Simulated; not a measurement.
# Sb2P2O8, PBE: a self-consistent calculation at fixed positions

Program: an electronic-structure code (development build), plane waves with its own PAW datasets. The cell is a known structure type with other elements put in, at an estimated volume. It was generated, and needn't be a real material.

## Input

Lengths are in Å, energies in eV and positions fractional. Keys for the starting density, mixing and convergence are left out.

```yaml
crystal:
  lattice:
    - [0.0, 4.929507, 0.0]
    - [4.929507, 0.0, 0.0]
    - [2.464754, 2.464754, -5.676696]
  atoms:
    - { symbol: Sb, position: [0.5, 0.5, 0.0] }
    - { symbol: Sb, position: [0.25, 0.75, 0.5] }
    - { symbol: P, position: [0.0, 0.0, 0.0] }
    - { symbol: P, position: [0.75, 0.25, 0.5] }
    - { symbol: O, position: [0.229, 0.293, 0.84] }
    - { symbol: O, position: [0.043, 0.181, 0.34] }
    - { symbol: O, position: [0.931, 0.867, 0.84] }
    - { symbol: O, position: [0.617, 0.479, 0.34] }
    - { symbol: O, position: [0.521, 0.957, 0.66] }
    - { symbol: O, position: [0.707, 0.069, 0.16] }
    - { symbol: O, position: [0.819, 0.383, 0.66] }
    - { symbol: O, position: [0.133, 0.771, 0.16] }
kpoints:
  mp_grid: { grid: [4, 4, 3], shift: [0.5, 0.5, 0.0] }
magnetization:
  spin_polarized: false
scf:
  occupations: { method: cold, width: 0.0186 }
  lower_state_search: "off"
hamiltonian:
  pseudopotentials: { kind: paw }
  xc: pbe
basis:
  ecutwfc: 420
```

## Result

- Free energy: -19019.8732 eV per cell, -1584.9894 eV per atom (its zero depends on the PAW datasets)
- Energy extrapolated to zero smearing: -19019.8732 eV per cell
- Valence electrons: 88
- k-points at the start of the run: 24
- Spin: not polarised

Electrons near each atom are the smooth valence density's integral over a sphere (radii in Å: Sb 1.40, P 1.39, O 0.95). The spheres may overlap, only waves up to 11 Å⁻¹ are summed, and the values aren't ionic charges.

| Atom | Electrons |
|---|---|
| Sb 1 | 12.64 |
| Sb 2 | 12.64 |
| P 3 | 9.09 |
| P 4 | 9.09 |
| O 5 | 5.85 |
| O 6 | 5.85 |
| O 7 | 5.85 |
| O 8 | 5.85 |
| O 9 | 5.85 |
| O 10 | 5.85 |
| O 11 | 5.85 |
| O 12 | 5.85 |

Long-wave Fourier components of the smooth valence density, as the integral over the cell of the density times exp(-iG·r), in electrons:

| h k l | d, Å | Re | Im |
|---|---|---|---|
| 0 1 0 | 4.522 | -2.50 | 2.50 |
| 0 1 1 | 4.522 | -2.50 | -2.50 |
| 1 0 0 | 4.522 | -2.50 | -2.50 |
| 1 0 1 | 4.522 | -2.50 | 2.50 |
| 0 1 2 | 3.002 | -3.55 | 3.55 |
| 0 1 -1 | 3.002 | -3.55 | -3.55 |
| 1 0 2 | 3.002 | -3.55 | -3.55 |
| 1 0 -1 | 3.002 | -3.55 | 3.55 |
| 1 1 0 | 2.970 | 22.8 | 0.00 |
| 1 1 2 | 2.970 | 22.8 | 0.00 |
| 1 -1 1 | 2.970 | 22.8 | 0.00 |
| 1 -1 -1 | 2.970 | 22.8 | 0.00 |
| 0 0 2 | 2.838 | 4.73 | 0.00 |
| 0 2 1 | 2.465 | -1.81 | 0.00 |

This state isn't known to be the ground state.
